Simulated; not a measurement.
# Na5ReO6, PBE: a self-consistent calculation at fixed positions

Program: an electronic-structure code (development build), plane waves with its own PAW datasets. The cell is strained, with displaced atoms. It was generated, and needn't be a real material.

## Input

Lengths are in Å, energies in eV and positions fractional. Keys for the starting density, mixing and convergence are left out.

```yaml
crystal:
  lattice:
    - [2.829412, 4.350549, 0.036513]
    - [2.844177, -4.360167, -0.00406]
    - [1.975574, -0.027723, -5.195499]
  atoms:
    - { symbol: Na, position: [0.694645, 0.326364, 0.013121] }
    - { symbol: Na, position: [0.337573, 0.650481, 0.021082] }
    - { symbol: Na, position: [0.853828, 0.195024, 0.496158] }
    - { symbol: Na, position: [0.141815, 0.846546, 0.498715] }
    - { symbol: Na, position: [0.491062, 0.470052, 0.493852] }
    - { symbol: Re, position: [0.008316, 0.003867, 0.998545] }
    - { symbol: O, position: [0.638781, 0.906182, 0.227142] }
    - { symbol: O, position: [0.052713, 0.339307, 0.774766] }
    - { symbol: O, position: [0.331947, 0.059952, 0.764925] }
    - { symbol: O, position: [0.963427, 0.668183, 0.236878] }
    - { symbol: O, position: [0.789807, 0.78774, 0.79879] }
    - { symbol: O, position: [0.233477, 0.197143, 0.217286] }
kpoints:
  mp_grid: { grid: [4, 4, 4], shift: [0.0, 0.5, 0.5] }
magnetization:
  spin_polarized: false
scf:
  occupations: { method: fermi_dirac }
  lower_state_search: "off"
hamiltonian:
  pseudopotentials: { kind: paw }
  xc: pbe
basis:
  ecutwfc: 420
```

## Result

- Free energy: -21708.1806 eV per cell, -1809.0151 eV per atom (its zero depends on the PAW datasets)
- Energy extrapolated to zero smearing: -21708.1806 eV per cell
- Valence electrons: 96
- k-points at the start of the run: 32
- Spin: not polarised

Electrons near each atom are the smooth valence density's integral over a sphere (radii in Å: Na 1.40, Re 1.40, O 0.95). The spheres may overlap, only waves up to 11 Å⁻¹ are summed, and the values aren't ionic charges.

| Atom | Electrons |
|---|---|
| Na 1 | 8.87 |
| Na 2 | 8.81 |
| Na 3 | 8.64 |
| Na 4 | 9.07 |
| Na 5 | 8.68 |
| Re 6 | 15.11 |
| O 7 | 5.76 |
| O 8 | 5.82 |
| O 9 | 5.82 |
| O 10 | 5.81 |
| O 11 | 5.75 |
| O 12 | 5.75 |

Long-wave Fourier components of the smooth valence density, as the integral over the cell of the density times exp(-iG·r), in electrons:

| h k l | d, Å | Re | Im |
|---|---|---|---|
| 0 0 1 | 5.207 | 9.22 | -2.37 |
| 1 0 0 | 4.537 | 12.3 | -1.44 |
| 0 1 0 | 4.537 | 9.38 | -1.81 |
| 1 -1 0 | 4.355 | 10.4 | -1.97 |
| 0 1 1 | 4.090 | 8.19 | 2.84 |
| 1 0 1 | 4.063 | 4.11 | 3.17 |
| 1 -1 -1 | 3.356 | 2.52 | 2.35 |
| 1 -1 1 | 3.325 | 1.88 | 3.93 |
| 1 0 -1 | 3.010 | 0.31 | -1.10 |
| 0 1 -1 | 2.999 | -1.18 | 0.79 |
| 1 1 1 | 2.796 | 3.63 | -2.21 |
| 1 1 0 | 2.657 | 17.2 | -1.62 |
| 0 1 2 | 2.629 | -5.64 | -2.63 |
| 1 0 2 | 2.614 | -3.81 | 3.83 |

This state isn't known to be the ground state.
